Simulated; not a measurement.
# BaSmCoO5, a composed functional: a self-consistent calculation at fixed positions

Program: an electronic-structure code (development build), plane waves with its own PAW datasets. The cell is a crystal's, with a point defect. It was generated, and needn't be a real material.

## Input

Lengths are in Å, energies in eV and positions fractional. Keys for the starting density, mixing and convergence are left out.

```yaml
crystal:
  lattice:
    - [0.040029, 6.135262, -0.070086]
    - [3.768009, 0.025687, 0.039832]
    - [1.842488, 3.149949, -6.044311]
  atoms:
    - { symbol: Ba, position: [0.99893, 0.003789, 0.018942] }
    - { symbol: Sm, position: [0.718195, 0.229058, 0.577179] }
    - { symbol: Co, position: [0.503799, 0.497152, 0.018771] }
    - { symbol: O, position: [0.482277, 0.991263, 0.009366] }
    - { symbol: O, position: [0.115098, 0.332559, 0.291815] }
    - { symbol: O, position: [0.60765, 0.333366, 0.290752] }
    - { symbol: O, position: [0.878439, 0.652475, 0.709255] }
    - { symbol: O, position: [0.421637, 0.64675, 0.7103] }
kpoints:
  mp_grid: { grid: [4, 5, 3], shift: [0.0, 0.5, 0.0] }
magnetization:
  spin_polarized: false
scf:
  occupations: { method: gaussian, width: 0.0347 }
  lower_state_search: standard
hamiltonian:
  pseudopotentials: { kind: paw }
  xc: { exchange: r2scan, correlation: pbesol }
basis:
  ecutwfc: 500
```

## Result

- Free energy: -22223.8721 eV per cell, -2777.9840 eV per atom (its zero depends on the PAW datasets)
- Energy extrapolated to zero smearing: -22223.8653 eV per cell
- Valence electrons: 73
- k-points at the start of the run: 31
- Spin: not polarised

Electrons near each atom are the smooth valence density's integral over a sphere (radii in Å: Ba 1.40, Sm 1.40, Co 1.39, O 0.95). The spheres may overlap, only waves up to 11 Å⁻¹ are summed, and the values aren't ionic charges.

| Atom | Electrons |
|---|---|
| Ba 1 | 7.31 |
| Sm 2 | 13.53 |
| Co 3 | 16.59 |
| O 4 | 5.62 |
| O 5 | 5.49 |
| O 6 | 5.48 |
| O 7 | 5.50 |
| O 8 | 5.50 |

Long-wave Fourier components of the smooth valence density, as its integral over the cell times exp(-iG·r), in electrons:

| h k l | d, Å | Re | Im |
|---|---|---|---|
| 0 0 1 | 6.027 | 10.6 | 3.09 |
| 1 0 1 | 5.519 | -18.5 | -11.9 |
| 1 0 0 | 5.416 | -17.4 | 13.0 |
| 0 1 0 | 3.617 | -13.5 | -10.5 |
| 0 1 1 | 3.574 | -13.8 | 9.23 |
| 1 0 2 | 3.397 | -5.11 | 8.64 |
| 1 0 -1 | 3.326 | -6.19 | -8.25 |
| 1 1 1 | 3.230 | 4.08 | -1.28 |
| 1 -1 0 | 3.191 | 4.39 | -1.31 |
| 2 0 1 | 3.067 | 11.1 | -1.09 |
| 0 0 2 | 3.014 | 8.95 | -11.2 |
| 1 -1 1 | 2.855 | 17.8 | -4.32 |
| 1 1 0 | 2.854 | 18.3 | 0.89 |
| 1 1 2 | 2.840 | 16.6 | -7.80 |

This state isn't known to be the ground state.
